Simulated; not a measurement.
# Au2I6Tm2, PBE: a self-consistent calculation at fixed positions

Program: an electronic-structure code (development build), plane waves with its own PAW datasets. The cell is a known structure type with other elements put in, at an estimated volume. It was generated, and needn't be a real material.

## Input

Lengths are in Å, energies in eV and positions fractional. Keys for the starting density, mixing and convergence are left out.

```yaml
crystal:
  lattice:
    - [0.0, 8.053478, 0.0]
    - [8.053478, 0.0, 0.0]
    - [4.026739, 4.026739, -5.877755]
  atoms:
    - { symbol: Au, position: [0.0, 0.0, 0.0] }
    - { symbol: Au, position: [0.5, 0.5, 0.0] }
    - { symbol: I, position: [0.2258, 0.2258, 0.0] }
    - { symbol: I, position: [0.2258, 0.7742, 0.0] }
    - { symbol: I, position: [0.7742, 0.7742, 0.0] }
    - { symbol: I, position: [0.7742, 0.2258, 0.0] }
    - { symbol: I, position: [0.7139, 0.7139, 0.5722] }
    - { symbol: I, position: [0.2861, 0.2861, 0.4278] }
    - { symbol: Tm, position: [0.75, 0.25, 0.5] }
    - { symbol: Tm, position: [0.25, 0.75, 0.5] }
kpoints:
  mp_grid: { grid: [3, 3, 3], shift: [0.0, 0.0, 0.5] }
magnetization:
  spin_polarized: false
scf:
  occupations: { method: gaussian, width: 0.0182 }
  lower_state_search: "off"
hamiltonian:
  pseudopotentials: { kind: paw }
  xc: pbe
basis:
  ecutwfc: 420
```

## Result

- Free energy: -97201.1245 eV per cell, -9720.1125 eV per atom (its zero depends on the PAW datasets)
- Energy extrapolated to zero smearing: -97201.1080 eV per cell
- Valence electrons: 186
- k-points at the start of the run: 6
- Spin: not polarised

Electrons near each atom are the smooth valence density's integral over a sphere (radii in Å: Au 1.40, I 1.40, Tm 1.40). The spheres may overlap, only waves up to 11 Å⁻¹ are summed, and the values aren't ionic charges.

| Atom | Electrons |
|---|---|
| Au 1 | 18.11 |
| Au 2 | 17.95 |
| I 3 | 15.14 |
| I 4 | 15.14 |
| I 5 | 15.14 |
| I 6 | 15.14 |
| I 7 | 15.13 |
| I 8 | 15.13 |
| Tm 9 | 20.72 |
| Tm 10 | 20.72 |

Long-wave Fourier components of the smooth valence density, as its integral over the cell times exp(-iG·r), in electrons:

| h k l | d, Å | Re | Im |
|---|---|---|---|
| 0 1 0 | 6.644 | 2.31 | 0.00 |
| 0 1 1 | 6.644 | 2.31 | 0.00 |
| 1 0 0 | 6.644 | 2.31 | 0.00 |
| 1 0 1 | 6.644 | 2.31 | 0.00 |
| 0 0 1 | 5.878 | 25.2 | 0.00 |
| 1 1 1 | 5.695 | 23.1 | 0.00 |
| 1 -1 0 | 5.695 | 23.1 | 0.00 |
| 1 1 0 | 4.090 | 43.7 | 0.00 |
| 1 1 2 | 4.090 | 43.7 | 0.00 |
| 1 -1 1 | 4.090 | 43.7 | 0.00 |
| 1 -1 -1 | 4.090 | 43.7 | 0.00 |
| 0 2 1 | 4.027 | 42.0 | 0.00 |
| 2 0 1 | 4.027 | 42.0 | 0.00 |
| 0 1 2 | 3.524 | 21.3 | 0.00 |

This state isn't known to be the ground state.
